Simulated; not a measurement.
# Ca2Mn2Sb4, a composed functional: a self-consistent calculation at fixed positions

Program: an electronic-structure code (development build), plane waves with its own PAW datasets. The cell is a known structure type with other elements put in, at an estimated volume. It was generated, and needn't be a real material.

## Input

Lengths are in Å, energies in eV and positions fractional. Keys for the starting density, mixing and convergence are left out.

```yaml
crystal:
  lattice:
    - [4.33879, 0.0, 0.0]
    - [0.0, 4.33879, 0.0]
    - [0.0, 0.0, 10.683064]
  atoms:
    - { symbol: Ca, position: [0.0, 0.5, 0.724] }
    - { symbol: Ca, position: [0.5, 0.0, 0.276] }
    - { symbol: Mn, position: [0.0, 0.0, 0.0] }
    - { symbol: Mn, position: [0.5, 0.5, 0.0] }
    - { symbol: Sb, position: [0.0, 0.0, 0.5] }
    - { symbol: Sb, position: [0.5, 0.5, 0.5] }
    - { symbol: Sb, position: [0.0, 0.5, 0.1615] }
    - { symbol: Sb, position: [0.5, 0.0, 0.8385] }
kpoints:
  mp_grid: { grid: [4, 4, 2], shift: [0.5, 0.5, 0.0] }
magnetization:
  spin_polarized: false
scf:
  occupations: { method: gaussian, width: 0.0223 }
  lower_state_search: "off"
hamiltonian:
  pseudopotentials: { kind: paw }
  xc: { exchange: { b88: 0.53, slater: 0.47 }, correlation: lyp }
basis:
  ecutwfc: 420
```

## Result

- Free energy: -36884.5571 eV per cell, -4610.5696 eV per atom (its zero depends on the PAW datasets)
- Energy extrapolated to zero smearing: -36884.5524 eV per cell
- Valence electrons: 110
- k-points at the start of the run: 6
- Spin: not polarised

Electrons near each atom are the smooth valence density's integral over a sphere (radii in Å: Ca 1.40, Mn 1.40, Sb 1.40). The spheres may overlap, only waves up to 11 Å⁻¹ are summed, and the values aren't ionic charges.

| Atom | Electrons |
|---|---|
| Ca 1 | 8.46 |
| Ca 2 | 8.46 |
| Mn 3 | 14.19 |
| Mn 4 | 14.19 |
| Sb 5 | 13.14 |
| Sb 6 | 13.14 |
| Sb 7 | 13.20 |
| Sb 8 | 13.20 |

Long-wave Fourier components of the smooth valence density, as the integral over the cell of the density times exp(-iG·r), in electrons:

| h k l | d, Å | Re | Im |
|---|---|---|---|
| 0 0 1 | 10.683 | 12.5 | 0.00 |
| 0 0 2 | 5.341 | 25.1 | 0.00 |
| 0 1 1 | 4.020 | 0.00 | 4.97 |
| 0 1 -1 | 4.020 | 0.00 | -4.97 |
| 1 0 1 | 4.020 | 0.00 | -4.97 |
| 1 0 -1 | 4.020 | 0.00 | 4.97 |
| 0 0 3 | 3.561 | -11.3 | 0.00 |
| 0 1 2 | 3.368 | 0.00 | 21.4 |
| 0 1 -2 | 3.368 | 0.00 | -21.4 |
| 1 0 2 | 3.368 | 0.00 | -21.4 |
| 1 0 -2 | 3.368 | 0.00 | 21.4 |
| 1 1 0 | 3.068 | 9.74 | 0.00 |
| 1 -1 0 | 3.068 | 9.74 | 0.00 |
| 1 1 1 | 2.949 | -4.49 | 0.00 |

This state isn't known to be the ground state. Spin polarisation was switched off, and a magnetic state may lie much lower.
